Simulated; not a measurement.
# InAu2, r2SCAN: a self-consistent calculation at fixed positions

Program: an electronic-structure code (development build), plane waves with its own PAW datasets. The system is an isolated atom, molecule or cluster in a periodic box.

## Input

Lengths are in Å, energies in eV and positions fractional. Keys for the starting density, mixing and convergence are left out.

```yaml
crystal:
  lattice:
    - [11.202137, 0.0, 0.0]
    - [0.0, 9.524711, 0.0]
    - [0.0, 0.0, 7.671262]
  atoms:
    - { symbol: In, position: [0.525929995, 0.608765293, 0.507603059], spin: 0.3333 }
    - { symbol: Au, position: [0.66549368, 0.391234707, 0.475436119], spin: 0.3333 }
    - { symbol: Au, position: [0.33450632, 0.453466994, 0.524563881], spin: 0.3333 }
kpoints:
  mp_grid: { grid: [1, 1, 1], shift: [0.0, 0.0, 0.0] }
magnetization:
  spin_polarized: true
scf:
  occupations: { method: fermi_dirac }
hamiltonian:
  pseudopotentials: { kind: paw }
  xc: r2scan
basis:
  ecutwfc: 500
```

## Result

- Free energy: -31934.2165 eV per cell, -10644.7388 eV per atom (its zero depends on the PAW datasets)
- Energy extrapolated to zero smearing: -31934.2097 eV per cell
- Valence electrons: 51
- k-points at the start of the run: 1
- Spin: collinear
- Total spin moment of the cell: about 1.0 μB

Electrons near each atom are the smooth valence density's integral over a sphere (radii in Å: In 1.40, Au 1.40). The spheres may overlap, only waves up to 11 Å⁻¹ are summed, and the values aren't ionic charges. The spin moments are the program's own, from other spheres that don't overlap.

| Atom | Electrons | Spin moment, μB |
|---|---|---|
| In 1 | 11.34 | 0.12 |
| Au 2 | 17.74 | 0.09 |
| Au 3 | 17.74 | 0.09 |

Long-wave Fourier components of the smooth valence density, as its integral over the cell times exp(-iG·r), in electrons:

| h k l | d, Å | Re | Im |
|---|---|---|---|
| 1 0 0 | 11.202 | -30.6 | 1.96 |
| 0 1 0 | 9.525 | -40.8 | -9.07 |
| 0 0 1 | 7.671 | -46.4 | 0.56 |
| 1 1 0 | 7.256 | 28.2 | 2.37 |
| 1 -1 0 | 7.256 | 20.1 | 0.15 |
| 1 0 1 | 6.329 | 32.4 | -2.33 |
| 1 0 -1 | 6.329 | 23.6 | -1.27 |
| 0 1 1 | 5.974 | 36.0 | 7.35 |
| 0 1 -1 | 5.974 | 38.4 | 9.07 |
| 2 0 0 | 5.601 | -5.91 | -3.32 |
| 1 1 1 | 5.272 | -28.7 | -3.44 |
| 1 1 -1 | 5.272 | -22.8 | -0.71 |
| 1 -1 1 | 5.272 | -22.8 | 2.38 |
| 1 -1 -1 | 5.272 | -14.0 | -2.79 |

This state isn't known to be the ground state.
